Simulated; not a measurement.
# Cu4Sb2Hg, a composed functional: a self-consistent calculation at fixed positions

Program: an electronic-structure code (development build), plane waves with its own PAW datasets. The cell is a crystal's, with a point defect. It was generated, and needn't be a real material.

## Input

Lengths are in Å, energies in eV and positions fractional. Keys for the starting density, mixing and convergence are left out.

```yaml
crystal:
  lattice:
    - [4.240252, 0.01711, -0.079374]
    - [0.01711, 4.300992, -0.019676]
    - [-0.121113, -0.030022, 6.591973]
  atoms:
    - { symbol: Cu, position: [0.965831, 0.962562, 0.013092] }
    - { symbol: Cu, position: [0.437707, 0.533843, 0.935317] }
    - { symbol: Sb, position: [0.515387, 0.968067, 0.664542] }
    - { symbol: Sb, position: [0.968361, 0.479724, 0.333973] }
    - { symbol: Cu, position: [0.524652, 0.926054, 0.250601] }
    - { symbol: Cu, position: [0.972448, 0.562876, 0.741665] }
    - { symbol: Hg, position: [0.019454, 0.020401, 0.470097] }
kpoints:
  mp_grid: { grid: [4, 4, 3], shift: [0.0, 0.5, 0.5] }
magnetization:
  spin_polarized: false
scf:
  occupations: { method: gaussian, width: 0.276 }
  lower_state_search: "off"
hamiltonian:
  pseudopotentials: { kind: paw }
  xc: { exchange: r2scan, correlation: pbe }
basis:
  ecutwfc: 500
```

## Result

- Free energy: -53337.9282 eV per cell, -7619.7040 eV per atom (its zero depends on the PAW datasets)
- Energy extrapolated to zero smearing: -53337.8843 eV per cell
- Valence electrons: 126
- k-points at the start of the run: 24
- Spin: not polarised

Electrons near each atom are the smooth valence density's integral over a sphere (radii in Å: Cu 1.40, Sb 1.40, Hg 1.40). The spheres may overlap, only waves up to 11 Å⁻¹ are summed, and the values aren't ionic charges.

| Atom | Electrons |
|---|---|
| Cu 1 | 18.37 |
| Cu 2 | 18.43 |
| Sb 3 | 13.43 |
| Sb 4 | 13.66 |
| Cu 5 | 18.62 |
| Cu 6 | 18.71 |
| Hg 7 | 19.58 |

Long-wave Fourier components of the smooth valence density, as its integral over the cell times exp(-iG·r), in electrons:

| h k l | d, Å | Re | Im |
|---|---|---|---|
| 0 0 1 | 6.588 | 2.35 | 2.19 |
| 0 1 0 | 4.301 | 14.7 | 20.0 |
| 1 0 0 | 4.238 | 16.0 | 3.98 |
| 1 0 -1 | 3.626 | -15.4 | -6.09 |
| 0 1 -1 | 3.616 | -8.84 | 29.0 |
| 0 1 1 | 3.587 | -15.2 | -13.4 |
| 1 0 1 | 3.506 | -9.29 | 2.00 |
| 0 0 2 | 3.294 | -1.74 | 11.9 |
| 1 1 0 | 3.030 | -5.87 | 0.88 |
| 1 -1 0 | 3.007 | -2.47 | 10.7 |
| 1 1 -1 | 2.788 | 33.2 | 11.2 |
| 1 -1 -1 | 2.756 | 12.0 | 5.18 |
| 1 1 1 | 2.720 | 13.1 | 14.4 |
| 1 -1 1 | 2.715 | 31.7 | 7.51 |

This state isn't known to be the ground state.
